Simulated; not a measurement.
# Pb2Te2, PBE: a self-consistent calculation at fixed positions

Program: an electronic-structure code (development build), plane waves with its own PAW datasets. The cell is strained, with displaced atoms. It was generated, and needn't be a real material.

## Input

Lengths are in Å, energies in eV and positions fractional. Keys for the starting density, mixing and convergence are left out.

```yaml
crystal:
  lattice:
    - [-3.129876, 6.244348, 3.292754]
    - [3.104908, 0.116545, 3.034696]
    - [3.199743, 3.146252, 0.021711]
  atoms:
    - { symbol: Pb, position: [0.943326, 0.911612, 0.108208] }
    - { symbol: Pb, position: [0.527192, 0.572213, 0.924715] }
    - { symbol: Te, position: [0.213381, 0.721197, 0.488195] }
    - { symbol: Te, position: [0.731268, 0.294048, 0.532814] }
kpoints:
  mp_grid: { grid: [3, 5, 5], shift: [0.0, 0.5, 0.0] }
magnetization:
  spin_polarized: false
scf:
  occupations: { method: fermi_dirac }
  lower_state_search: "off"
hamiltonian:
  pseudopotentials: { kind: paw }
  xc: pbe
basis:
  ecutwfc: 420
```

## Result

- Free energy: -37771.9648 eV per cell, -9442.9912 eV per atom (its zero depends on the PAW datasets)
- Energy extrapolated to zero smearing: -37771.9610 eV per cell
- Valence electrons: 60
- k-points at the start of the run: 38
- Spin: not polarised

Electrons near each atom are the smooth valence density's integral over a sphere (radii in Å: Pb 1.40, Te 1.40). The spheres may overlap, only waves up to 11 Å⁻¹ are summed, and the values aren't ionic charges.

| Atom | Electrons |
|---|---|
| Pb 1 | 12.12 |
| Pb 2 | 12.02 |
| Te 3 | 14.09 |
| Te 4 | 14.38 |

Long-wave Fourier components of the smooth valence density, as its integral over the cell times exp(-iG·r), in electrons:

| h k l | d, Å | Re | Im |
|---|---|---|---|
| 1 0 0 | 7.333 | 1.04 | 6.53 |
| 0 1 1 | 3.802 | 8.00 | -2.23 |
| 1 0 1 | 3.733 | -4.36 | -5.97 |
| 2 0 0 | 3.667 | -5.39 | -4.60 |
| 1 1 1 | 3.647 | -2.46 | -0.50 |
| 0 1 0 | 3.638 | -5.37 | 8.69 |
| 0 0 1 | 3.610 | -6.75 | -0.11 |
| 1 -1 0 | 3.467 | -3.69 | -3.87 |
| 1 -1 -1 | 3.156 | 32.6 | 7.52 |
| 2 0 1 | 3.101 | 33.4 | 6.51 |
| 1 1 0 | 3.084 | 29.2 | 3.85 |
| 2 1 1 | 2.906 | -9.05 | 4.32 |
| 1 0 -1 | 2.900 | -0.60 | 10.9 |
| 2 -1 0 | 2.795 | 1.85 | 1.11 |

This state isn't known to be the ground state.
